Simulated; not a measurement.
# B2Sn5Rh6, a composed functional: a self-consistent calculation at fixed positions

Program: an electronic-structure code (development build), plane waves with its own PAW datasets. The cell is disordered. It was generated, and needn't be a real material.

## Input

Lengths are in Å, energies in eV and positions fractional. Keys for the starting density, mixing and convergence are left out.

```yaml
crystal:
  lattice:
    - [5.881192, -2.129787, -0.306508]
    - [-0.642407, 6.971806, 0.239275]
    - [0.807587, -0.819891, 5.735191]
  atoms:
    - { symbol: B, position: [0.42007, 0.394393, 0.614884] }
    - { symbol: Sn, position: [0.66172, 0.450294, 0.221773] }
    - { symbol: Sn, position: [0.628731, 0.098567, 0.656745] }
    - { symbol: Sn, position: [0.831872, 0.866091, 0.10075] }
    - { symbol: B, position: [0.369567, 0.411483, 0.982636] }
    - { symbol: Sn, position: [0.09244, 0.736313, 0.314152] }
    - { symbol: Sn, position: [0.519251, 0.035241, 0.196919] }
    - { symbol: Rh, position: [0.472505, 0.704806, 0.442506] }
    - { symbol: Rh, position: [0.792441, 0.544744, 0.772631] }
    - { symbol: Rh, position: [0.955404, 0.294986, 0.970929] }
    - { symbol: Rh, position: [0.007907, 0.986904, 0.667403] }
    - { symbol: Rh, position: [0.256097, 0.773443, 0.859618] }
    - { symbol: Rh, position: [0.041284, 0.355796, 0.430852] }
kpoints:
  mp_grid: { grid: [3, 3, 3], shift: [0.5, 0.0, 0.0] }
magnetization:
  spin_polarized: false
scf:
  occupations: { method: methfessel_paxton, width: 0.054 }
  lower_state_search: "off"
hamiltonian:
  pseudopotentials: { kind: paw }
  xc: { exchange: { b88: 0.72, rpbe: 0.28 }, correlation: lyp }
basis:
  ecutwfc: 420
```

## Result

- Free energy: -68978.2836 eV per cell, -5306.0218 eV per atom (its zero depends on the PAW datasets)
- Energy extrapolated to zero smearing: -68978.2828 eV per cell
- Valence electrons: 178
- k-points at the start of the run: 14
- Spin: not polarised

Electrons near each atom are the smooth valence density's integral over a sphere (radii in Å: B 1.15, Sn 1.40, Rh 1.40). The spheres may overlap, only waves up to 11 Å⁻¹ are summed, and the values aren't ionic charges.

| Atom | Electrons |
|---|---|
| B 1 | 2.38 |
| Sn 2 | 12.63 |
| Sn 3 | 12.41 |
| Sn 4 | 12.49 |
| B 5 | 2.35 |
| Sn 6 | 12.61 |
| Sn 7 | 12.61 |
| Rh 8 | 16.38 |
| Rh 9 | 16.24 |
| Rh 10 | 16.26 |
| Rh 11 | 16.12 |
| Rh 12 | 16.18 |
| Rh 13 | 16.12 |

Long-wave Fourier components of the smooth valence density, as its integral over the cell times exp(-iG·r), in electrons:

| h k l | d, Å | Re | Im |
|---|---|---|---|
| 0 1 0 | 6.321 | -2.01 | 13.4 |
| 0 0 1 | 5.786 | -3.74 | 1.56 |
| 1 0 0 | 5.643 | 18.1 | 17.1 |
| 1 -1 0 | 5.502 | -23.2 | 5.72 |
| 0 1 -1 | 4.427 | 0.15 | -10.0 |
| 1 -1 1 | 4.317 | 0.34 | -9.88 |
| 1 0 1 | 4.229 | 6.70 | 22.2 |
| 0 1 1 | 4.125 | 4.61 | 4.50 |
| 1 0 -1 | 3.874 | 7.13 | -3.88 |
| 1 -1 -1 | 3.723 | -9.70 | -13.1 |
| 1 1 0 | 3.539 | 12.8 | -16.2 |
| 1 -2 0 | 3.436 | -15.6 | 1.34 |
| 0 2 0 | 3.161 | -2.78 | 13.0 |
| 1 -2 1 | 3.139 | -21.2 | 13.0 |

This state isn't known to be the ground state.
